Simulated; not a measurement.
# Pr8Co8Ca16, a composed functional: a self-consistent calculation at fixed positions

Program: an electronic-structure code (development build), plane waves with its own PAW datasets. The cell is disordered. It was generated, and needn't be a real material.

## Input

Lengths are in Å, energies in eV and positions fractional. Keys for the starting density, mixing and convergence are left out.

```yaml
crystal:
  lattice:
    - [7.857034, -0.55144, -0.041806]
    - [-0.534471, 9.112662, -1.063717]
    - [-0.54059, -0.689507, 10.759889]
  atoms:
    - { symbol: Pr, position: [0.329926, 0.749112, 0.769268] }
    - { symbol: Pr, position: [0.958386, 0.565202, 0.485935] }
    - { symbol: Pr, position: [0.650743, 0.525956, 0.257827] }
    - { symbol: Pr, position: [0.863927, 0.892905, 0.33025] }
    - { symbol: Pr, position: [0.096447, 0.795946, 0.0963] }
    - { symbol: Pr, position: [0.47777, 0.33865, 0.874507] }
    - { symbol: Pr, position: [0.106607, 0.206179, 0.735201] }
    - { symbol: Pr, position: [0.162438, 0.901211, 0.552006] }
    - { symbol: Co, position: [0.828903, 0.41991, 0.675573] }
    - { symbol: Co, position: [0.772514, 0.229789, 0.796094] }
    - { symbol: Co, position: [0.999341, 0.624951, 0.807222] }
    - { symbol: Co, position: [0.345179, 0.65982, 0.252917] }
    - { symbol: Co, position: [0.507758, 0.301167, 0.412126] }
    - { symbol: Co, position: [0.366925, 0.656066, 0.489883] }
    - { symbol: Co, position: [0.643675, 0.110467, 0.240569] }
    - { symbol: Co, position: [0.651353, 0.225536, 0.061234] }
    - { symbol: Ca, position: [0.503404, 0.667767, 0.041932] }
    - { symbol: Ca, position: [0.345453, 0.285864, 0.133981] }
    - { symbol: Ca, position: [0.969171, 0.209668, 0.99698] }
    - { symbol: Ca, position: [0.03588, 0.184392, 0.257484] }
    - { symbol: Ca, position: [0.202981, 0.330615, 0.500406] }
    - { symbol: Ca, position: [0.706609, 0.732289, 0.831731] }
    - { symbol: Ca, position: [0.43394, 0.973513, 0.034835] }
    - { symbol: Ca, position: [0.434382, 0.944459, 0.361033] }
    - { symbol: Ca, position: [0.690466, 0.776759, 0.562749] }
    - { symbol: Ca, position: [0.034758, 0.923662, 0.852637] }
    - { symbol: Ca, position: [0.814139, 0.528724, 0.992949] }
    - { symbol: Ca, position: [0.474281, 0.152892, 0.605162] }
    - { symbol: Ca, position: [0.169654, 0.487555, 0.95763] }
    - { symbol: Ca, position: [0.516623, 0.491681, 0.640737] }
    - { symbol: Ca, position: [0.039033, 0.492708, 0.207681] }
    - { symbol: Ca, position: [0.808729, 0.214588, 0.466459] }
kpoints:
  mp_grid: { grid: [3, 2, 2], shift: [0.5, 0.5, 0.0] }
magnetization:
  spin_polarized: false
scf:
  occupations: { method: fermi_dirac }
  lower_state_search: "off"
hamiltonian:
  pseudopotentials: { kind: paw }
  xc: { exchange: { rpw86: 0.24, rpbe: 0.76 }, correlation: pbesol }
basis:
  ecutwfc: 420
```

## Result

- Free energy: -126088.0339 eV per cell, -3940.2511 eV per atom (its zero depends on the PAW datasets)
- Energy extrapolated to zero smearing: -126086.1377 eV per cell
- Valence electrons: 400
- k-points at the start of the run: 6
- Spin: not polarised

Electrons near each atom are the smooth valence density's integral over a sphere (radii in Å: Pr 1.40, Co 1.39, Ca 1.40). The spheres may overlap, only waves up to 11 Å⁻¹ are summed, and the values aren't ionic charges.

| Atom | Electrons |
|---|---|
| Pr 1 | 10.62 |
| Pr 2 | 10.60 |
| Pr 3 | 10.57 |
| Pr 4 | 10.59 |
| Pr 5 | 10.60 |
| Pr 6 | 10.70 |
| Pr 7 | 10.67 |
| Pr 8 | 10.63 |
| Co 9 | 16.60 |
| Co 10 | 16.51 |
| Co 11 | 16.66 |
| Co 12 | 16.52 |
| Co 13 | 16.49 |
| Co 14 | 16.46 |
| Co 15 | 16.53 |
| Co 16 | 16.58 |
| Ca 17 | 8.80 |
| Ca 18 | 8.71 |
| Ca 19 | 8.84 |
| Ca 20 | 8.71 |
| Ca 21 | 8.76 |
| Ca 22 | 8.80 |
| Ca 23 | 8.68 |
| Ca 24 | 8.69 |
| Ca 25 | 8.63 |
| Ca 26 | 8.75 |
| Ca 27 | 8.86 |
| Ca 28 | 8.74 |
| Ca 29 | 8.89 |
| Ca 30 | 8.85 |
| Ca 31 | 8.83 |
| Ca 32 | 8.80 |

Long-wave Fourier components of the smooth valence density, as its integral over the cell times exp(-iG·r), in electrons:

| h k l | d, Å | Re | Im |
|---|---|---|---|
| 0 0 1 | 10.598 | -4.57 | -0.71 |
| 0 1 0 | 8.960 | -43.3 | -20.8 |
| 1 0 0 | 7.791 | -15.6 | 15.5 |
| 0 1 -1 | 7.562 | 3.36 | 12.4 |
| 1 0 -1 | 6.514 | 24.0 | -26.5 |
| 1 -1 0 | 6.328 | -50.4 | -13.3 |
| 0 1 1 | 6.295 | 1.76 | -27.5 |
| 1 0 1 | 6.064 | 5.04 | 46.3 |
| 1 -1 1 | 5.606 | 9.65 | -3.03 |
| 1 1 0 | 5.514 | 42.1 | 11.8 |
| 0 0 2 | 5.299 | -9.15 | 6.81 |
| 1 -1 -1 | 5.275 | -34.7 | -7.04 |
| 1 1 -1 | 5.263 | -30.7 | 12.5 |
| 0 1 -2 | 4.980 | 5.89 | -3.12 |

This state isn't known to be the ground state.
